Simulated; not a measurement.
# CdCrF6, r2SCAN: a self-consistent calculation at fixed positions

Program: an electronic-structure code (development build), plane waves with its own PAW datasets. The cell is a slab in vacuum. It was generated, and needn't be a real material.

## Input

Lengths are in Å, energies in eV and positions fractional. Keys for the starting density, mixing and convergence are left out.

```yaml
crystal:
  lattice:
    - [5.307472, 0.0, 0.0]
    - [2.485934, -4.627298, 0.0]
    - [0.0, 0.0, 20.65801276]
  atoms:
    - { symbol: Cd, position: [0.234725, 0.181069, 0.58853738] }
    - { symbol: Cr, position: [0.866637, 0.884012, 0.47138278], spin: 3.0 }
    - { symbol: F, position: [0.616202, 0.137641, 0.42027794] }
    - { symbol: F, position: [0.176375, 0.846233, 0.41146262] }
    - { symbol: F, position: [0.866262, 0.618203, 0.42030075] }
    - { symbol: F, position: [0.175899, 0.566254, 0.52230633] }
    - { symbol: F, position: [0.593513, 0.894929, 0.51228802] }
    - { symbol: F, position: [0.895827, 0.180438, 0.51539755] }
kpoints:
  mp_grid: { grid: [4, 4, 1], shift: [0.0, 0.0, 0.0] }
magnetization:
  spin_polarized: true
scf:
  occupations: { method: gaussian, width: 0.0139 }
hamiltonian:
  pseudopotentials: { kind: paw }
  xc: r2scan
efield:
  axis: 3
  dipole_correction: true
basis:
  ecutwfc: 500
```

## Result

- Free energy: -16507.2164 eV per cell, -2063.4020 eV per atom (its zero depends on the PAW datasets)
- Energy extrapolated to zero smearing: -16507.2164 eV per cell
- Valence electrons: 76
- k-points at the start of the run: 10
- Spin: collinear
- Total spin moment of the cell: about 2.0 μB

Electrons near each atom are the smooth valence density's integral over a sphere (radii in Å: Cd 1.40, Cr 1.40, F 0.96). The spheres may overlap, only waves up to 11 Å⁻¹ are summed, and the values aren't ionic charges. The spin moments are the program's own, from other spheres that don't overlap.

| Atom | Electrons | Spin moment, μB |
|---|---|---|
| Cd 1 | 18.41 | 0.13 |
| Cr 2 | 15.58 | 1.00 |
| F 3 | 6.67 | 0.01 |
| F 4 | 6.57 | -0.15 |
| F 5 | 6.66 | 0.00 |
| F 6 | 6.69 | 0.03 |
| F 7 | 6.80 | 0.01 |
| F 8 | 6.71 | 0.02 |

Long-wave Fourier components of the smooth valence density, as its integral over the cell times exp(-iG·r), in electrons:

| h k l | d, Å | Re | Im |
|---|---|---|---|
| 0 0 1 | 20.658 | -69.3 | -0.40 |
| 0 0 2 | 10.329 | 51.4 | 1.18 |
| 0 0 3 | 6.886 | -28.3 | -2.26 |
| 0 0 4 | 5.165 | 6.65 | 3.11 |
| 1 0 0 | 4.676 | 14.0 | -3.29 |
| 0 1 0 | 4.627 | 20.0 | -2.15 |
| 1 0 1 | 4.560 | -1.65 | -0.16 |
| 1 0 -1 | 4.560 | -24.7 | 2.37 |
| 1 1 0 | 4.532 | -14.8 | 10.5 |
| 0 1 1 | 4.515 | -6.72 | 1.10 |
| 0 1 -1 | 4.515 | -29.8 | 0.36 |
| 1 1 1 | 4.426 | 20.7 | -18.7 |
| 1 1 -1 | 4.426 | 4.86 | -3.14 |
| 1 0 2 | 4.259 | -8.92 | 6.78 |

This state isn't known to be the ground state.
